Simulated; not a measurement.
# Au4Ge2Y4, r2SCAN: a self-consistent calculation at fixed positions

Program: an electronic-structure code (development build), plane waves with its own PAW datasets. The cell is a known structure type with other elements put in, then strained and with its atoms displaced. It was generated, and needn't be a real material.

## Input

Lengths are in Å, energies in eV and positions fractional. Keys for the starting density, mixing and convergence are left out.

```yaml
crystal:
  lattice:
    - [-5.250302, -0.020441, 2.934062]
    - [-0.030195, -0.02762, 5.813761]
    - [-0.004952, 8.072239, 2.868837]
  atoms:
    - { symbol: Au, position: [0.802447, 0.57246, 0.282164] }
    - { symbol: Au, position: [0.198186, 0.54162, 0.781966] }
    - { symbol: Au, position: [0.680314, 0.617211, 0.782921] }
    - { symbol: Au, position: [0.329093, 0.040205, 0.261498] }
    - { symbol: Ge, position: [0.051109, 0.311865, 0.971344] }
    - { symbol: Ge, position: [0.485239, 0.621603, 0.497745] }
    - { symbol: "Y", position: [0.860248, 0.94515, 0.398738] }
    - { symbol: "Y", position: [0.201872, 0.120385, 0.652829] }
    - { symbol: "Y", position: [0.712816, 0.048369, 0.894156] }
    - { symbol: "Y", position: [0.376277, 0.609083, 0.062037] }
kpoints:
  mp_grid: { grid: [4, 4, 3], shift: [0.0, 0.0, 0.0] }
magnetization:
  spin_polarized: false
scf:
  occupations: { method: fermi_dirac, width: 0.0457 }
  lower_state_search: "off"
hamiltonian:
  pseudopotentials: { kind: paw }
  xc: r2scan
basis:
  ecutwfc: 500
```

## Result

- Free energy: -76702.7094 eV per cell, -7670.2709 eV per atom (its zero depends on the PAW datasets)
- Energy extrapolated to zero smearing: -76702.6863 eV per cell
- Valence electrons: 148
- k-points at the start of the run: 26
- Spin: not polarised

Electrons near each atom are the smooth valence density's integral over a sphere (radii in Å: Au 1.40, Ge 1.40, Y 1.40). The spheres may overlap, only waves up to 11 Å⁻¹ are summed, and the values aren't ionic charges.

| Atom | Electrons |
|---|---|
| Au 1 | 17.94 |
| Au 2 | 18.26 |
| Au 3 | 18.06 |
| Au 4 | 17.93 |
| Ge 5 | 13.50 |
| Ge 6 | 13.05 |
| Y 7 | 8.67 |
| Y 8 | 8.79 |
| Y 9 | 8.76 |
| Y 10 | 8.76 |

Long-wave Fourier components of the smooth valence density, as its integral over the cell times exp(-iG·r), in electrons:

| h k l | d, Å | Re | Im |
|---|---|---|---|
| 0 0 1 | 8.086 | 5.40 | 6.34 |
| 1 0 0 | 5.235 | -4.82 | -3.92 |
| 1 1 0 | 4.881 | -18.3 | -29.6 |
| 1 1 1 | 4.855 | -23.5 | 14.1 |
| 0 1 0 | 4.839 | -24.1 | 14.7 |
| 0 1 1 | 4.820 | -8.43 | -34.3 |
| 1 0 -1 | 4.399 | 5.52 | -6.96 |
| 1 0 1 | 4.389 | 15.1 | -1.28 |
| 0 0 2 | 4.043 | -26.3 | 25.6 |
| 1 1 -1 | 3.724 | 6.59 | -1.60 |
| 0 1 -1 | 3.702 | -6.05 | 6.11 |
| 1 1 2 | 3.689 | 22.3 | 0.88 |
| 0 1 2 | 3.676 | 0.89 | -14.3 |
| 1 0 -2 | 3.204 | 18.4 | -8.36 |

This state isn't known to be the ground state.
